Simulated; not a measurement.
# TbRh2Si2, LDA with spin-orbit coupling: a self-consistent calculation at fixed positions

Program: an electronic-structure code (development build), plane waves with its own PAW datasets. The cell is a known structure type with other elements put in, at an estimated volume. It was generated, and needn't be a real material.

## Input

Lengths are in Å, energies in eV and positions fractional. Keys for the starting density, mixing and convergence are left out.

```yaml
crystal:
  lattice:
    - [0.0, 4.13173879, 0.0]
    - [4.13173879, 0.0, 0.0]
    - [2.0658699, 2.0658699, -5.16611668]
  atoms:
    - { symbol: Tb, position: [0.0, 0.0, 0.0], spin: 6, spin_axis: [0.0, 1.0, 0.0] }
    - { symbol: Rh, position: [0.75, 0.25, 0.5], spin: 1, spin_axis: [0.0, 1.0, 0.0] }
    - { symbol: Rh, position: [0.25, 0.75, 0.5], spin: 1, spin_axis: [0.0, 1.0, 0.0] }
    - { symbol: Si, position: [0.383, 0.383, 0.234] }
    - { symbol: Si, position: [0.617, 0.617, 0.766] }
kpoints:
  mp_grid: { grid: [5, 5, 4], shift: [0.0, 0.0, 0.5] }
magnetization:
  noncollinear: true
  spin_orbit: true
scf:
  occupations: { method: fermi_dirac }
hamiltonian:
  pseudopotentials: { kind: paw_fr }
  xc: lda
basis:
  ecutwfc: 420
```

## Result

- Free energy: -23527.7175 eV per cell, -4705.5435 eV per atom (its zero depends on the PAW datasets)
- Energy extrapolated to zero smearing: -23527.5789 eV per cell
- Valence electrons: 61
- k-points at the start of the run: 50
- Spin: spinor wavefunctions
- Total spin moment of the cell: about (0.2, 0.2, 5.8) μB

Electrons near each atom are the smooth valence density's integral over a sphere (radii in Å: Tb 1.40, Rh 1.40, Si 1.40). The spheres may overlap, only waves up to 11 Å⁻¹ are summed, and the values aren't ionic charges. The spin moments are the program's own, under a smooth weight round each atom that overlaps its neighbours', so an atom can show some of a neighbour's spin and they needn't add up to the total.

| Atom | Electrons | Spin moment (x, y, z), μB |
|---|---|---|
| Tb 1 | 16.70 | 0.18, 0.19, 5.54 |
| Rh 2 | 16.37 | 0.00, 0.00, 0.01 |
| Rh 3 | 16.37 | 0.00, 0.00, 0.01 |
| Si 4 | 3.65 | 0.00, 0.00, 0.00 |
| Si 5 | 3.65 | 0.00, 0.00, 0.00 |

Long-wave Fourier components of the smooth valence density, as its integral over the cell times exp(-iG·r), in electrons:

| h k l | d, Å | Re | Im |
|---|---|---|---|
| 0 0 1 | 5.166 | -12.8 | 0.00 |
| 0 1 0 | 3.836 | 10.8 | 0.00 |
| 0 1 1 | 3.836 | 10.8 | 0.00 |
| 1 0 0 | 3.836 | 10.8 | 0.00 |
| 1 0 1 | 3.836 | 10.8 | 0.00 |
| 1 1 1 | 2.922 | -7.70 | 0.00 |
| 1 -1 0 | 2.922 | -7.70 | 0.00 |
| 0 1 2 | 2.646 | 11.2 | 0.00 |
| 0 1 -1 | 2.646 | 11.2 | 0.00 |
| 1 0 2 | 2.646 | 11.2 | 0.00 |
| 1 0 -1 | 2.646 | 11.2 | 0.00 |
| 0 0 2 | 2.583 | 27.3 | 0.00 |
| 1 1 2 | 2.543 | 28.3 | 0.00 |
| 1 1 0 | 2.543 | 28.3 | 0.00 |

This state isn't known to be the ground state. An open f shell has many self-consistent states, and a run often ends in a higher one.
